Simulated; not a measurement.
# As6Rh3, revPBE: a self-consistent calculation at fixed positions

Program: an electronic-structure code (development build), plane waves with its own PAW datasets. The system is an isolated atom, molecule or cluster in a periodic box.

## Input

Lengths are in Å, energies in eV and positions fractional. Keys for the starting density, mixing and convergence are left out.

```yaml
crystal:
  lattice:
    - [14.836585, 0.0, 0.0]
    - [0.0, 14.609815, 0.0]
    - [0.0, 0.0, 17.179269]
  atoms:
    - { symbol: As, position: [0.536286939, 0.432827887, 0.514724406] }
    - { symbol: Rh, position: [0.424011365, 0.364894785, 0.426243652], spin: 1 }
    - { symbol: Rh, position: [0.628308743, 0.558256356, 0.470831697], spin: 1 }
    - { symbol: As, position: [0.485264841, 0.635105215, 0.457127634] }
    - { symbol: As, position: [0.640682471, 0.581625299, 0.612216325] }
    - { symbol: As, position: [0.359317529, 0.521500624, 0.428489602] }
    - { symbol: Rh, position: [0.509733344, 0.61141467, 0.689681481], spin: 1 }
    - { symbol: As, position: [0.461367286, 0.469141583, 0.643928356] }
    - { symbol: As, position: [0.497166775, 0.423756034, 0.310318519] }
kpoints:
  mp_grid: { grid: [1, 1, 1], shift: [0.0, 0.0, 0.0] }
magnetization:
  spin_polarized: true
scf:
  occupations: { method: fermi_dirac }
hamiltonian:
  pseudopotentials: { kind: paw }
  xc: revpbe
basis:
  ecutwfc: 420
```

## Result

- Free energy: -48379.2435 eV per cell, -5375.4715 eV per atom (its zero depends on the PAW datasets)
- Energy extrapolated to zero smearing: -48379.1220 eV per cell
- Valence electrons: 141
- k-points at the start of the run: 1
- Spin: collinear
- Total spin moment of the cell: about 1.2 μB

Electrons near each atom are the smooth valence density's integral over a sphere (radii in Å: As 1.40, Rh 1.40). The spheres may overlap, only waves up to 11 Å⁻¹ are summed, and the values aren't ionic charges. The spin moments are the program's own, from other spheres that don't overlap.

| Atom | Electrons | Spin moment, μB |
|---|---|---|
| As 1 | 14.00 | 0.00 |
| Rh 2 | 16.14 | 0.21 |
| Rh 3 | 16.19 | -0.02 |
| As 4 | 13.81 | -0.02 |
| As 5 | 13.87 | -0.04 |
| As 6 | 13.77 | 0.01 |
| Rh 7 | 16.10 | -0.13 |
| As 8 | 13.88 | -0.01 |
| As 9 | 13.67 | 0.49 |

Long-wave Fourier components of the smooth valence density, as its integral over the cell times exp(-iG·r), in electrons:

| h k l | d, Å | Re | Im |
|---|---|---|---|
| 0 0 1 | 17.179 | -106 | 3.46 |
| 1 0 0 | 14.837 | -119 | 3.54 |
| 0 1 0 | 14.610 | -117 | 8.76 |
| 1 0 1 | 11.229 | 75.0 | -6.98 |
| 1 0 -1 | 11.229 | 99.9 | 0.17 |
| 0 1 1 | 11.129 | 69.3 | -10.2 |
| 0 1 -1 | 11.129 | 106 | -2.41 |
| 1 1 0 | 10.410 | 85.5 | -8.90 |
| 1 -1 0 | 10.410 | 111 | 1.18 |
| 1 1 1 | 8.903 | -35.1 | 9.10 |
| 1 1 -1 | 8.903 | -88.1 | 5.10 |
| 1 -1 1 | 8.903 | -88.4 | 6.83 |
| 1 -1 -1 | 8.903 | -75.2 | -5.49 |
| 0 0 2 | 8.590 | 36.3 | 5.13 |

This state isn't known to be the ground state.
